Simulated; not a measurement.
# Rb2KF6V, LDA +U: a self-consistent calculation at fixed positions

Program: an electronic-structure code (development build), plane waves with its own PAW datasets. The cell is strained, with displaced atoms. It was generated, and needn't be a real material.

## Input

Lengths are in Å, energies in eV and positions fractional. Keys for the starting density, mixing and convergence are left out.

```yaml
crystal:
  lattice:
    - [0.010241, 4.298935, 4.32416]
    - [4.280975, 0.011316, 4.323085]
    - [4.298081, 4.314966, -0.00579]
  atoms:
    - { symbol: Rb, position: [0.253279, 0.250207, 0.255626] }
    - { symbol: Rb, position: [0.762058, 0.72719, 0.760851] }
    - { symbol: K, position: [0.503707, 0.510134, 0.471342] }
    - { symbol: F, position: [0.766903, 0.225093, 0.189061] }
    - { symbol: F, position: [0.232824, 0.755658, 0.235072] }
    - { symbol: F, position: [0.239707, 0.744392, 0.782872] }
    - { symbol: F, position: [0.780112, 0.216482, 0.780225] }
    - { symbol: F, position: [0.223938, 0.193107, 0.786085] }
    - { symbol: F, position: [0.792075, 0.800256, 0.20598] }
    - { symbol: V, position: [0.996999, 0.016317, 0.975662] }
kpoints:
  mp_grid: { grid: [4, 4, 4], shift: [0.0, 0.5, 0.5] }
magnetization:
  spin_polarized: true
scf:
  occupations: { method: fermi_dirac }
hamiltonian:
  pseudopotentials: { kind: paw }
  xc: lda
  hubbard:
    projectors: all-electron-ortho-atomic
    sites: [{ species: V, l: d, u_eff: 4.88 }, { species: F, l: p, u_eff: 0.0 }]
    v: [{ species: [V, F], l: [d, p], v: 0.29, r_cut: 2.106 }]
basis:
  ecutwfc: 420
```

## Result

- Free energy: -15469.5871 eV per cell, -1546.9587 eV per atom (its zero depends on the PAW datasets)
- Energy extrapolated to zero smearing: -15469.5871 eV per cell
- Valence electrons: 82
- k-points at the start of the run: 32
- Spin: collinear
- Total spin moment of the cell: about 2.0 μB

Electrons near each atom are the smooth valence density's integral over a sphere (radii in Å: Rb 1.40, K 1.40, F 0.96, V 1.40). The spheres may overlap, only waves up to 11 Å⁻¹ are summed, and the values aren't ionic charges. The spin moments are the program's own, from other spheres that don't overlap.

| Atom | Electrons | Spin moment, μB |
|---|---|---|
| Rb 1 | 7.44 | 0.00 |
| Rb 2 | 7.44 | 0.00 |
| K 3 | 8.05 | 0.00 |
| F 4 | 6.76 | 0.02 |
| F 5 | 6.70 | 0.00 |
| F 6 | 6.70 | 0.01 |
| F 7 | 6.77 | 0.01 |
| F 8 | 6.78 | 0.01 |
| F 9 | 6.75 | 0.00 |
| V 10 | 14.04 | 1.37 |

Long-wave Fourier components of the smooth valence density, as its integral over the cell times exp(-iG·r), in electrons:

| h k l | d, Å | Re | Im |
|---|---|---|---|
| 0 0 1 | 4.985 | 12.6 | 0.61 |
| 1 1 1 | 4.976 | 13.3 | 0.62 |
| 1 0 0 | 4.960 | 9.67 | 0.04 |
| 0 1 0 | 4.958 | 9.21 | -0.28 |
| 1 1 0 | 4.327 | 19.2 | 0.21 |
| 1 0 1 | 4.301 | 17.4 | 5.48 |
| 0 1 1 | 4.284 | 18.1 | -0.06 |
| 0 1 -1 | 3.052 | 12.4 | -3.63 |
| 2 1 1 | 3.049 | 12.5 | 2.96 |
| 1 0 -1 | 3.047 | 12.7 | -0.17 |
| 1 1 2 | 3.045 | 12.8 | 0.92 |
| 1 2 1 | 3.042 | 13.8 | -1.65 |
| 1 -1 0 | 3.026 | 11.2 | 2.06 |
| 1 1 -1 | 2.609 | -0.35 | -0.17 |

This state isn't known to be the ground state.
